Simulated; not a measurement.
# Mo6Pt2, PBEsol: a self-consistent calculation at fixed positions

Program: an electronic-structure code (development build), plane waves with its own PAW datasets. The cell is strained, with displaced atoms. It was generated, and needn't be a real material.

## Input

Lengths are in Å, energies in eV and positions fractional. Keys for the starting density, mixing and convergence are left out.

```yaml
crystal:
  lattice:
    - [5.183331, -0.015582, 0.049643]
    - [-0.015582, 5.134698, -0.148205]
    - [0.049643, -0.148205, 5.14269]
  atoms:
    - { symbol: Mo, position: [0.220867, 0.021539, 0.526673] }
    - { symbol: Mo, position: [0.595713, 0.699001, 0.010691] }
    - { symbol: Mo, position: [0.729723, 0.044287, 0.455372] }
    - { symbol: Mo, position: [0.568589, 0.243891, 0.952717] }
    - { symbol: Mo, position: [0.986871, 0.472112, 0.722862] }
    - { symbol: Mo, position: [0.974164, 0.490191, 0.22231] }
    - { symbol: Pt, position: [0.038237, 0.994226, 0.950458] }
    - { symbol: Pt, position: [0.493167, 0.497705, 0.56026] }
kpoints:
  mp_grid: { grid: [4, 4, 4], shift: [0.0, 0.0, 0.5] }
magnetization:
  spin_polarized: false
scf:
  occupations: { method: gaussian, width: 0.0115 }
  lower_state_search: "off"
hamiltonian:
  pseudopotentials: { kind: paw }
  xc: pbesol
basis:
  ecutwfc: 420
```

## Result

- Free energy: -54149.5314 eV per cell, -6768.6914 eV per atom (its zero depends on the PAW datasets)
- Energy extrapolated to zero smearing: -54149.5309 eV per cell
- Valence electrons: 120
- k-points at the start of the run: 32
- Spin: not polarised

Electrons near each atom are the smooth valence density's integral over a sphere (radii in Å: Mo 1.40, Pt 1.40). The spheres may overlap, only waves up to 11 Å⁻¹ are summed, and the values aren't ionic charges.

| Atom | Electrons |
|---|---|
| Mo 1 | 12.74 |
| Mo 2 | 12.94 |
| Mo 3 | 12.71 |
| Mo 4 | 12.95 |
| Mo 5 | 12.89 |
| Mo 6 | 12.73 |
| Pt 7 | 17.18 |
| Pt 8 | 17.23 |

Long-wave Fourier components of the smooth valence density, as its integral over the cell times exp(-iG·r), in electrons:

| h k l | d, Å | Re | Im |
|---|---|---|---|
| 1 0 0 | 5.183 | 3.03 | 9.79 |
| 0 0 1 | 5.136 | 0.46 | 11.4 |
| 0 1 0 | 5.128 | -3.50 | -7.50 |
| 0 1 -1 | 3.738 | -0.17 | 5.81 |
| 1 0 1 | 3.683 | 12.6 | 4.71 |
| 1 -1 0 | 3.655 | 8.93 | -6.16 |
| 1 1 0 | 3.636 | 9.97 | -6.69 |
| 1 0 -1 | 3.614 | 2.26 | 8.90 |
| 0 1 1 | 3.529 | 7.28 | 2.99 |
| 1 -1 1 | 3.057 | 8.16 | 2.03 |
| 1 1 -1 | 3.007 | -2.26 | -11.1 |
| 1 1 1 | 2.930 | 0.75 | 4.96 |
| 1 -1 -1 | 2.904 | -1.54 | -11.6 |
| 2 0 0 | 2.591 | 24.2 | -15.2 |

This state isn't known to be the ground state.
